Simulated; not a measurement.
# Nb6Tl2, PBE +U: a self-consistent calculation at fixed positions

Program: an electronic-structure code (development build), plane waves with its own PAW datasets. The cell is a crystal's, with a point defect. It was generated, and needn't be a real material.

## Input

Lengths are in Å, energies in eV and positions fractional. Keys for the starting density, mixing and convergence are left out.

```yaml
crystal:
  lattice:
    - [5.295253, 0.042, 0.038917]
    - [0.042, 5.090362, 0.069629]
    - [0.038917, 0.069629, 5.134459]
  atoms:
    - { symbol: Nb, position: [0.248599, 0.002824, 0.506087] }
    - { symbol: Tl, position: [0.501545, 0.730598, 0.983756] }
    - { symbol: Nb, position: [0.754355, 0.010166, 0.503982] }
    - { symbol: Nb, position: [0.491763, 0.230284, 0.979327] }
    - { symbol: Nb, position: [0.981797, 0.472842, 0.729291] }
    - { symbol: Nb, position: [0.968244, 0.493561, 0.233163] }
    - { symbol: Nb, position: [0.000259, 0.99957, 0.998659] }
    - { symbol: Tl, position: [0.510528, 0.51282, 0.511697] }
kpoints:
  mp_grid: { grid: [4, 4, 4], shift: [0.0, 0.5, 0.0] }
magnetization:
  spin_polarized: false
scf:
  occupations: { method: fermi_dirac }
  lower_state_search: "off"
hamiltonian:
  pseudopotentials: { kind: paw }
  xc: pbe
  hubbard:
    projectors: all-electron-ortho-atomic
    sites: [{ species: Nb, l: d, u: 3.09, j: 0.5 }]
basis:
  ecutwfc: 420
```

## Result

- Free energy: -50178.2650 eV per cell, -6272.2831 eV per atom (its zero depends on the PAW datasets)
- Energy extrapolated to zero smearing: -50178.1361 eV per cell
- Valence electrons: 104
- k-points at the start of the run: 32
- Spin: not polarised

Electrons near each atom are the smooth valence density's integral over a sphere (radii in Å: Nb 1.40, Tl 1.40). The spheres may overlap, only waves up to 11 Å⁻¹ are summed, and the values aren't ionic charges.

| Atom | Electrons |
|---|---|
| Nb 1 | 11.57 |
| Tl 2 | 11.88 |
| Nb 3 | 11.64 |
| Nb 4 | 11.63 |
| Nb 5 | 11.68 |
| Nb 6 | 11.63 |
| Nb 7 | 11.63 |
| Tl 8 | 11.88 |

Eigenvalues of the Hubbard occupation matrices (for one spin):

- Nb 1 4d: 0.34 0.37 0.48 0.50 0.51
- Nb 3 4d: 0.36 0.38 0.47 0.50 0.50
- Nb 4 4d: 0.40 0.42 0.44 0.47 0.52
- Nb 5 4d: 0.39 0.42 0.45 0.47 0.49
- Nb 6 4d: 0.37 0.40 0.44 0.47 0.53
- Nb 7 4d: 0.34 0.40 0.42 0.48 0.54

Long-wave Fourier components of the smooth valence density, as its integral over the cell times exp(-iG·r), in electrons:

| h k l | d, Å | Re | Im |
|---|---|---|---|
| 1 0 0 | 5.294 | 0.18 | 3.49 |
| 0 0 1 | 5.133 | -0.34 | 3.84 |
| 0 1 0 | 5.088 | 0.24 | -2.24 |
| 1 0 1 | 3.712 | 0.35 | -3.27 |
| 1 1 0 | 3.698 | 0.70 | -5.74 |
| 0 1 1 | 3.663 | 1.51 | 0.41 |
| 1 0 -1 | 3.659 | -1.30 | 1.49 |
| 1 -1 0 | 3.640 | 0.55 | -0.76 |
| 0 1 -1 | 3.566 | -1.03 | 0.09 |
| 1 1 1 | 3.044 | -0.55 | 1.52 |
| 1 -1 -1 | 2.982 | 1.74 | -0.73 |
| 1 1 -1 | 2.959 | -1.10 | 0.28 |
| 1 -1 1 | 2.956 | -0.61 | 0.34 |
| 2 0 0 | 2.647 | 23.0 | 3.56 |

This state isn't known to be the ground state.
